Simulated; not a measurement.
# Na2As2, r2SCANh: a self-consistent calculation at fixed positions

Program: an electronic-structure code (development build), plane waves with its own PAW datasets. The cell is a known structure type with other elements put in, then strained and with its atoms displaced. It was generated, and needn't be a real material.

## Input

Lengths are in Å, energies in eV and positions fractional. Keys for the starting density, mixing and convergence are left out.

```yaml
crystal:
  lattice:
    - [0.000771, 3.650033, 0.018981]
    - [3.571662, 0.000771, 0.002022]
    - [1.782757, 1.792919, -6.201954]
  atoms:
    - { symbol: Na, position: [0.98753, 0.00961, 0.996876] }
    - { symbol: Na, position: [0.779563, 0.262354, 0.500979] }
    - { symbol: As, position: [0.48807, 0.510236, 0.016628] }
    - { symbol: As, position: [0.249447, 0.757706, 0.498547] }
kpoints:
  mp_grid: { grid: [3, 3, 2], shift: [0, 0, 0] }
magnetization:
  spin_polarized: false
scf:
  occupations: { method: fermi_dirac, width: 0.0702 }
hamiltonian:
  pseudopotentials: { kind: paw }
  xc: r2scanh
basis:
  ecutwfc: 500
```

## Result

The hybrid ran on the mesh above. Its free energy and density were then corrected to a 5×5×3 mesh, by adding the change that an r2SCAN run showed between the two meshes.

- Free energy: -12703.3999 eV per cell, -3175.8500 eV per atom (its zero depends on the PAW datasets)
- Valence electrons: 48
- k-points at the start of the run: 10
- Spin: not polarised

Electrons near each atom are the smooth valence density's integral over a sphere (radii in Å: Na 1.40, As 1.40). The spheres may overlap, only waves up to 11 Å⁻¹ are summed, and the values aren't ionic charges.

| Atom | Electrons |
|---|---|
| Na 1 | 8.67 |
| Na 2 | 8.68 |
| As 3 | 13.85 |
| As 4 | 13.85 |

Long-wave Fourier components of the smooth valence density, as the integral over the cell of the density times exp(-iG·r), in electrons:

| h k l | d, Å | Re | Im |
|---|---|---|---|
| 0 0 1 | 6.212 | -0.08 | -1.33 |
| 1 0 0 | 3.512 | -2.59 | -4.34 |
| 1 0 1 | 3.492 | -5.44 | 5.07 |
| 0 1 0 | 3.434 | -3.91 | 4.20 |
| 0 1 1 | 3.432 | -3.59 | -2.37 |
| 0 0 2 | 3.106 | 34.0 | -1.77 |
| 1 0 -1 | 2.752 | -3.96 | 1.80 |
| 1 0 2 | 2.724 | -1.45 | -1.08 |
| 0 1 -1 | 2.706 | -3.03 | -3.82 |
| 0 1 2 | 2.703 | -2.89 | 5.34 |
| 1 1 1 | 2.553 | 0.18 | 1.33 |
| 1 -1 0 | 2.552 | -0.10 | 2.27 |
| 1 1 0 | 2.368 | 28.2 | -1.72 |
| 1 -1 -1 | 2.366 | 28.1 | 2.46 |

This state isn't known to be the ground state.
